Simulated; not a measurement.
# In4O6, revPBE with spin-orbit coupling: a self-consistent calculation at fixed positions

Program: an electronic-structure code (development build), plane waves with its own PAW datasets. The cell is strained, with displaced atoms. It was generated, and needn't be a real material.

## Input

Lengths are in Å, energies in eV and positions fractional. Keys for the starting density, mixing and convergence are left out.

```yaml
crystal:
  lattice:
    - [2.73245, 4.749032, 0.025084]
    - [-2.729413, 4.747278, 0.000351]
    - [0.020789, -3.152492, 4.821139]
  atoms:
    - { symbol: In, position: [0.334409, 0.383658, 0.070035] }
    - { symbol: In, position: [0.139352, 0.155664, 0.421747] }
    - { symbol: In, position: [0.64759, 0.646707, 0.92402] }
    - { symbol: In, position: [0.877151, 0.867645, 0.601369] }
    - { symbol: O, position: [0.529498, 0.958083, 0.752516] }
    - { symbol: O, position: [0.253112, 0.557523, 0.743441] }
    - { symbol: O, position: [0.937129, 0.251024, 0.741215] }
    - { symbol: O, position: [0.4702, 0.043115, 0.25545] }
    - { symbol: O, position: [0.747945, 0.422222, 0.241344] }
    - { symbol: O, position: [0.036571, 0.738445, 0.223338] }
kpoints:
  mp_grid: { grid: [4, 4, 4], shift: [0.0, 0.5, 0.0] }
magnetization:
  noncollinear: true
  spin_orbit: true
scf:
  occupations: { method: fermi_dirac }
hamiltonian:
  pseudopotentials: { kind: paw_fr }
  xc: revpbe
basis:
  ecutwfc: 420
```

## Result

- Free energy: -25834.2685 eV per cell, -2583.4269 eV per atom (its zero depends on the PAW datasets)
- Energy extrapolated to zero smearing: -25834.2685 eV per cell
- Valence electrons: 88
- k-points at the start of the run: 32
- Spin: spinor wavefunctions, with every site's spin moment under 0.01 μB

Electrons near each atom are the smooth valence density's integral over a sphere (radii in Å: In 1.40, O 0.95). The spheres may overlap, only waves up to 11 Å⁻¹ are summed, and the values aren't ionic charges.

| Atom | Electrons |
|---|---|
| In 1 | 11.80 |
| In 2 | 11.66 |
| In 3 | 11.79 |
| In 4 | 11.70 |
| O 5 | 5.70 |
| O 6 | 5.75 |
| O 7 | 5.76 |
| O 8 | 5.68 |
| O 9 | 5.71 |
| O 10 | 5.76 |

Long-wave Fourier components of the smooth valence density, as its integral over the cell times exp(-iG·r), in electrons:

| h k l | d, Å | Re | Im |
|---|---|---|---|
| 0 0 1 | 4.829 | 1.67 | 1.59 |
| 1 0 0 | 4.515 | 1.86 | -0.42 |
| 1 1 -1 | 4.505 | -0.86 | 0.12 |
| 0 1 0 | 4.492 | -0.96 | -0.33 |
| 1 1 0 | 3.981 | -10.4 | 1.12 |
| 0 1 -1 | 3.972 | -10.5 | 1.52 |
| 1 0 -1 | 3.945 | -10.2 | 0.32 |
| 1 0 1 | 2.892 | -21.4 | 0.79 |
| 1 1 -2 | 2.872 | -25.3 | 1.63 |
| 0 1 1 | 2.869 | -24.4 | 3.94 |
| 2 1 -1 | 2.739 | 16.1 | -2.10 |
| 1 2 -1 | 2.738 | 16.7 | -4.37 |
| 1 -1 0 | 2.731 | 13.4 | 2.40 |
| 1 1 1 | 2.479 | -1.01 | 1.87 |

This state isn't known to be the ground state.
